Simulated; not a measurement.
# Cd8As8Ca4, a composed functional: a self-consistent calculation at fixed positions

Program: an electronic-structure code (development build), plane waves with its own PAW datasets. The cell is disordered. It was generated, and needn't be a real material.

## Input

Lengths are in Å, energies in eV and positions fractional. Keys for the starting density, mixing and convergence are left out.

```yaml
crystal:
  lattice:
    - [8.951654, 0.022215, 1.302958]
    - [-0.814358, 7.759058, 1.060592]
    - [0.921888, -1.094728, 7.624447]
  atoms:
    - { symbol: Cd, position: [0.611108, 0.210246, 0.550852] }
    - { symbol: Cd, position: [0.825282, 0.32798, 0.19565] }
    - { symbol: Cd, position: [0.396562, 0.996577, 0.847171] }
    - { symbol: Cd, position: [0.960889, 0.684351, 0.256121] }
    - { symbol: Cd, position: [0.606478, 0.471617, 0.844438] }
    - { symbol: Cd, position: [0.791016, 0.90329, 0.557512] }
    - { symbol: Cd, position: [0.80968, 0.173185, 0.838298] }
    - { symbol: Cd, position: [0.348009, 0.673313, 0.066908] }
    - { symbol: As, position: [0.655364, 0.57701, 0.476701] }
    - { symbol: As, position: [0.984394, 0.649706, 0.617419] }
    - { symbol: As, position: [0.814554, 0.708761, 0.969933] }
    - { symbol: As, position: [0.227469, 0.252802, 0.619831] }
    - { symbol: As, position: [0.105225, 0.591785, 0.89424] }
    - { symbol: As, position: [0.291059, 0.327759, 0.955096] }
    - { symbol: As, position: [0.077401, 0.066332, 0.931596] }
    - { symbol: As, position: [0.112918, 0.384024, 0.290355] }
    - { symbol: Ca, position: [0.189831, 0.010348, 0.31162] }
    - { symbol: Ca, position: [0.45802, 0.363624, 0.260239] }
    - { symbol: Ca, position: [0.586039, 0.95828, 0.183711] }
    - { symbol: Ca, position: [0.337164, 0.723259, 0.545451] }
kpoints:
  mp_grid: { grid: [2, 3, 3], shift: [0.5, 0.5, 0.5] }
magnetization:
  spin_polarized: false
scf:
  occupations: { method: fermi_dirac }
  lower_state_search: "off"
hamiltonian:
  pseudopotentials: { kind: paw }
  xc: { exchange: rpw86, correlation: pbe }
basis:
  ecutwfc: 420
```

## Result

- Free energy: -112865.1559 eV per cell, -5643.2578 eV per atom (its zero depends on the PAW datasets)
- Energy extrapolated to zero smearing: -112864.9811 eV per cell
- Valence electrons: 320
- k-points at the start of the run: 9
- Spin: not polarised

Electrons near each atom are the smooth valence density's integral over a sphere (radii in Å: Cd 1.40, As 1.40, Ca 1.40). The spheres may overlap, only waves up to 11 Å⁻¹ are summed, and the values aren't ionic charges.

| Atom | Electrons |
|---|---|
| Cd 1 | 18.69 |
| Cd 2 | 18.67 |
| Cd 3 | 18.73 |
| Cd 4 | 18.75 |
| Cd 5 | 18.70 |
| Cd 6 | 18.67 |
| Cd 7 | 18.66 |
| Cd 8 | 18.75 |
| As 9 | 13.93 |
| As 10 | 13.82 |
| As 11 | 13.82 |
| As 12 | 13.77 |
| As 13 | 13.85 |
| As 14 | 13.93 |
| As 15 | 13.77 |
| As 16 | 13.88 |
| Ca 17 | 8.41 |
| Ca 18 | 8.48 |
| Ca 19 | 8.40 |
| Ca 20 | 8.40 |

Long-wave Fourier components of the smooth valence density, as its integral over the cell times exp(-iG·r), in electrons:

| h k l | d, Å | Re | Im |
|---|---|---|---|
| 1 0 0 | 8.711 | 10.1 | 14.3 |
| 0 1 0 | 7.848 | -26.3 | -8.33 |
| 0 0 1 | 7.493 | 22.4 | 16.9 |
| 1 0 1 | 6.583 | 0.15 | -45.9 |
| 1 -1 0 | 6.072 | -5.75 | -19.5 |
| 1 1 0 | 5.616 | -9.06 | 18.7 |
| 0 1 1 | 5.425 | 3.00 | 23.0 |
| 0 1 -1 | 5.414 | -19.1 | -24.1 |
| 1 -1 1 | 5.192 | -2.43 | 24.2 |
| 1 0 -1 | 5.070 | 7.54 | -9.41 |
| 1 1 1 | 4.907 | 8.30 | -16.1 |
| 2 0 0 | 4.356 | -26.2 | 6.48 |
| 1 -1 -1 | 4.353 | -15.6 | 0.44 |
| 2 0 1 | 4.276 | 6.69 | 18.8 |

This state isn't known to be the ground state.
